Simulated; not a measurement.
# NbC, r2SCAN: a self-consistent calculation at fixed positions

Program: an electronic-structure code (development build), plane waves with its own PAW datasets. The cell is a known structure type with other elements put in, then strained and with its atoms displaced. It was generated, and needn't be a real material.

## Input

Lengths are in Å, energies in eV and positions fractional. Keys for the starting density, mixing and convergence are left out.

```yaml
crystal:
  lattice:
    - [0.024722, 2.341169, 2.289153]
    - [2.195367, 0.020969, 2.292906]
    - [2.180155, 2.32971, 0.036181]
  atoms:
    - { symbol: Nb, position: [2.0e-05, 0.99877, 0.009118] }
    - { symbol: C, position: [0.508947, 0.497868, 0.456071] }
kpoints:
  mp_grid: { grid: [7, 7, 7], shift: [0.0, 0.0, 0.0] }
magnetization:
  spin_polarized: false
scf:
  occupations: { method: fermi_dirac }
  lower_state_search: "off"
hamiltonian:
  pseudopotentials: { kind: paw }
  xc: r2scan
basis:
  ecutwfc: 500
```

## Result

- Free energy: -4816.3526 eV per cell, -2408.1763 eV per atom (its zero depends on the PAW datasets)
- Energy extrapolated to zero smearing: -4816.3410 eV per cell
- Valence electrons: 17
- k-points at the start of the run: 172
- Spin: not polarised

Electrons near each atom are the smooth valence density's integral over a sphere (radii in Å: Nb 1.40, C 1.06). The spheres may overlap, only waves up to 11 Å⁻¹ are summed, and the values aren't ionic charges.

| Atom | Electrons |
|---|---|
| Nb 1 | 11.65 |
| C 2 | 4.02 |

Long-wave Fourier components of the smooth valence density, as the integral over the cell of the density times exp(-iG·r), in electrons:

| h k l | d, Å | Re | Im |
|---|---|---|---|
| 1 1 1 | 2.635 | 3.74 | -0.79 |
| 0 1 0 | 2.604 | 3.63 | 0.01 |
| 1 0 0 | 2.596 | 3.61 | 0.12 |
| 0 0 1 | 2.580 | 3.66 | -0.90 |
| 1 0 1 | 2.325 | 6.49 | 0.10 |
| 1 1 0 | 2.272 | 6.27 | -0.04 |
| 0 1 1 | 2.175 | 5.67 | 0.23 |
| 2 1 1 | 1.637 | 2.97 | 0.01 |
| 0 1 -1 | 1.614 | 2.84 | -0.03 |
| 1 1 2 | 1.591 | 2.61 | 0.09 |
| 1 2 1 | 1.586 | 2.63 | 0.08 |
| 1 -1 0 | 1.585 | 2.65 | -0.08 |
| 1 0 -1 | 1.558 | 2.47 | -0.08 |
| 2 1 2 | 1.399 | 1.15 | -0.28 |

This state isn't known to be the ground state.
